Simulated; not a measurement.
# Rh4Sr2, PBE with spin-orbit coupling: a self-consistent calculation at fixed positions

Program: an electronic-structure code (development build), plane waves with its own PAW datasets. The cell matches entry 1523824 of the Crystallography Open Database, at 0.974 times its volume per atom.

## Input

Lengths are in Å, energies in eV and positions fractional. Keys for the starting density, mixing and convergence are left out.

```yaml
crystal:
  lattice:
    - [0.0, 3.813689, 3.813689]
    - [3.813689, 0.0, 3.813689]
    - [3.813689, 3.813689, 0.0]
  atoms:
    - { symbol: Rh, position: [0.625, 0.625, 0.625], spin: 1, spin_axis: [0.67442, -0.70899, 0.20612] }
    - { symbol: Rh, position: [0.125, 0.625, 0.625], spin: 1, spin_axis: [0.67442, -0.70899, 0.20612] }
    - { symbol: Rh, position: [0.625, 0.625, 0.125], spin: 1, spin_axis: [0.67442, -0.70899, 0.20612] }
    - { symbol: Rh, position: [0.625, 0.125, 0.625], spin: 1, spin_axis: [0.67442, -0.70899, 0.20612] }
    - { symbol: Sr, position: [0.0, 0.0, 0.0] }
    - { symbol: Sr, position: [0.25, 0.25, 0.25] }
kpoints:
  mp_grid: { grid: [4, 4, 4], shift: [0.0, 0.0, 0.0] }
magnetization:
  noncollinear: true
  spin_orbit: true
scf:
  occupations: { method: fermi_dirac }
hamiltonian:
  pseudopotentials: { kind: paw_fr }
  xc: pbe
basis:
  ecutwfc: 420
```

## Result

- Free energy: -32709.7704 eV per cell, -5451.6284 eV per atom (its zero depends on the PAW datasets)
- Energy extrapolated to zero smearing: -32709.6556 eV per cell
- Valence electrons: 88
- k-points at the start of the run: 36
- Spin: spinor wavefunctions, with every site's spin moment under 0.01 μB

Electrons near each atom are the smooth valence density's integral over a sphere (radii in Å: Rh 1.40, Sr 1.40). The spheres may overlap, only waves up to 11 Å⁻¹ are summed, and the values aren't ionic charges.

| Atom | Electrons |
|---|---|
| Rh 1 | 16.30 |
| Rh 2 | 16.30 |
| Rh 3 | 16.30 |
| Rh 4 | 16.30 |
| Sr 5 | 8.24 |
| Sr 6 | 8.24 |

Long-wave Fourier components of the smooth valence density, as its integral over the cell times exp(-iG·r), in electrons:

| h k l | d, Å | Re | Im |
|---|---|---|---|
| 1 1 1 | 4.404 | -12.5 | -12.5 |
| 0 1 0 | 4.404 | -12.5 | 12.5 |
| 1 0 0 | 4.404 | -12.5 | 12.5 |
| 0 0 1 | 4.404 | -12.5 | 12.5 |
| 0 1 -1 | 2.697 | 7.89 | 0.00 |
| 1 0 -1 | 2.697 | 7.89 | 0.00 |
| 1 1 2 | 2.697 | 7.89 | 0.00 |
| 1 2 1 | 2.697 | 7.89 | 0.00 |
| 1 -1 0 | 2.697 | 7.89 | 0.00 |
| 2 1 1 | 2.697 | 7.89 | 0.00 |
| 1 2 2 | 2.300 | 14.6 | -14.6 |
| 2 1 2 | 2.300 | 14.6 | -14.6 |
| 0 2 1 | 2.300 | 14.6 | 14.6 |
| 1 2 0 | 2.300 | 14.6 | 14.6 |

This state isn't known to be the ground state.
